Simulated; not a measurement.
# Ti2O4, a composed functional: a self-consistent calculation at fixed positions

Program: an electronic-structure code (development build), plane waves with its own PAW datasets. The cell matches entry 1530151 of the Crystallography Open Database, at 1.000 times its volume per atom.

## Input

Lengths are in Å, energies in eV and positions fractional. Keys for the starting density, mixing and convergence are left out.

```yaml
crystal:
  lattice:
    - [-1.89, 1.89, 4.755]
    - [1.89, -1.89, 4.755]
    - [1.89, 1.89, -4.755]
  atoms:
    - { symbol: Ti, position: [0.0, 0.0, 0.0], spin: 1.0 }
    - { symbol: Ti, position: [0.75, 0.25, 0.5], spin: 1.0 }
    - { symbol: O, position: [0.1775, 0.1775, 0.0] }
    - { symbol: O, position: [0.9275, 0.4275, 0.5] }
    - { symbol: O, position: [0.5725, 0.0725, 0.5] }
    - { symbol: O, position: [0.8225, 0.8225, 0.0] }
kpoints:
  mp_grid: { grid: [3, 3, 4], shift: [0, 0, 0] }
magnetization:
  spin_polarized: true
scf:
  occupations: { method: fermi_dirac }
hamiltonian:
  pseudopotentials: { kind: paw }
  xc: { preset: r2scan0, exx: 0.329 }
basis:
  ecutwfc: 500
```

## Result

The hybrid ran on the mesh above. Its free energy and density were then corrected to a 5×5×7 mesh, by adding the change that an r2SCAN run showed between the two meshes.

- Free energy: -7282.8435 eV per cell, -1213.8073 eV per atom (its zero depends on the PAW datasets)
- Valence electrons: 48
- k-points at the start of the run: 14
- Spin: collinear, with every site's spin moment under 0.01 μB

Electrons near each atom are the smooth valence density's integral over a sphere (radii in Å: Ti 1.40, O 0.95). The spheres may overlap, only waves up to 11 Å⁻¹ are summed, and the values aren't ionic charges.

| Atom | Electrons |
|---|---|
| Ti 1 | 12.92 |
| Ti 2 | 12.92 |
| O 3 | 5.99 |
| O 4 | 5.99 |
| O 5 | 5.99 |
| O 6 | 5.99 |

Long-wave Fourier components of the smooth valence density, as its integral over the cell times exp(-iG·r), in electrons:

| h k l | d, Å | Re | Im |
|---|---|---|---|
| 1 0 -1 | 3.513 | 12.3 | -12.3 |
| 0 1 0 | 3.513 | 12.3 | -12.3 |
| 0 1 -1 | 3.513 | 12.3 | 12.3 |
| 1 0 0 | 3.513 | 12.3 | 12.3 |
| 2 1 -2 | 2.429 | -1.78 | -1.78 |
| 1 2 -2 | 2.429 | -1.78 | 1.78 |
| 1 2 -1 | 2.429 | -1.78 | -1.78 |
| 2 1 -1 | 2.429 | -1.78 | 1.78 |
| 2 2 -2 | 2.377 | 7.56 | 0.00 |
| 2 0 -1 | 2.330 | 2.23 | 0.00 |
| 0 2 -1 | 2.330 | 2.23 | 0.00 |
| 1 1 0 | 2.330 | 2.23 | 0.00 |
| 1 1 -2 | 2.330 | 2.23 | 0.00 |
| 1 -1 1 | 1.890 | 20.5 | 0.00 |

This state isn't known to be the ground state. A hybrid can settle in a wrong state on a partly filled d or f shell, so these values are doubtful.
